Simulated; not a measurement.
# CsZn4P2, RPBE: a self-consistent calculation at fixed positions

Program: an electronic-structure code (development build), plane waves with its own PAW datasets. The cell is a crystal's, with a point defect. It was generated, and needn't be a real material.

## Input

Lengths are in Å, energies in eV and positions fractional. Keys for the starting density, mixing and convergence are left out.

```yaml
crystal:
  lattice:
    - [4.057287, 0.030483, -0.028042]
    - [0.030483, 4.00009, 0.009814]
    - [-0.069558, 0.024342, 9.809295]
  atoms:
    - { symbol: Cs, position: [0.992347, 0.0079, 0.49964] }
    - { symbol: Zn, position: [0.995416, 0.522175, 0.159339] }
    - { symbol: Zn, position: [0.503754, 0.995926, 0.152009] }
    - { symbol: Zn, position: [0.999334, 0.491198, 0.837638] }
    - { symbol: Zn, position: [0.495291, 0.018532, 0.844788] }
    - { symbol: P, position: [0.511613, 0.504573, 0.707948] }
    - { symbol: P, position: [0.003803, 0.998683, 0.00196] }
kpoints:
  mp_grid: { grid: [5, 5, 2], shift: [0.0, 0.0, 0.0] }
magnetization:
  spin_polarized: false
scf:
  occupations: { method: fermi_dirac, width: 0.0456 }
  lower_state_search: "off"
hamiltonian:
  pseudopotentials: { kind: paw }
  xc: rpbe
basis:
  ecutwfc: 420
```

## Result

- Free energy: -20496.5396 eV per cell, -2928.0771 eV per atom (its zero depends on the PAW datasets)
- Energy extrapolated to zero smearing: -20496.5249 eV per cell
- Valence electrons: 67
- k-points at the start of the run: 26
- Spin: not polarised

Electrons near each atom are the smooth valence density's integral over a sphere (radii in Å: Cs 1.40, Zn 1.40, P 1.39). The spheres may overlap, only waves up to 11 Å⁻¹ are summed, and the values aren't ionic charges.

| Atom | Electrons |
|---|---|
| Cs 1 | 6.69 |
| Zn 2 | 11.12 |
| Zn 3 | 11.12 |
| Zn 4 | 11.39 |
| Zn 5 | 11.38 |
| P 6 | 4.62 |
| P 7 | 4.73 |

Long-wave Fourier components of the smooth valence density, as its integral over the cell times exp(-iG·r), in electrons:

| h k l | d, Å | Re | Im |
|---|---|---|---|
| 0 0 1 | 9.809 | 20.7 | 4.58 |
| 0 0 2 | 4.904 | -10.2 | -2.22 |
| 1 0 0 | 4.057 | 4.65 | 0.65 |
| 0 1 0 | 4.000 | 4.58 | -0.18 |
| 1 0 -1 | 3.767 | -2.07 | 2.47 |
| 1 0 1 | 3.730 | -1.21 | -2.81 |
| 0 1 1 | 3.710 | 2.36 | -2.50 |
| 0 1 -1 | 3.697 | -2.75 | 2.84 |
| 0 0 3 | 3.269 | -34.3 | -2.42 |
| 1 0 -2 | 3.148 | 4.90 | -1.12 |
| 0 1 2 | 3.107 | 11.0 | 0.70 |
| 1 0 2 | 3.104 | 6.11 | 0.84 |
| 0 1 -2 | 3.092 | 5.55 | -1.06 |
| 1 1 0 | 2.870 | -26.7 | 0.91 |

This state isn't known to be the ground state.
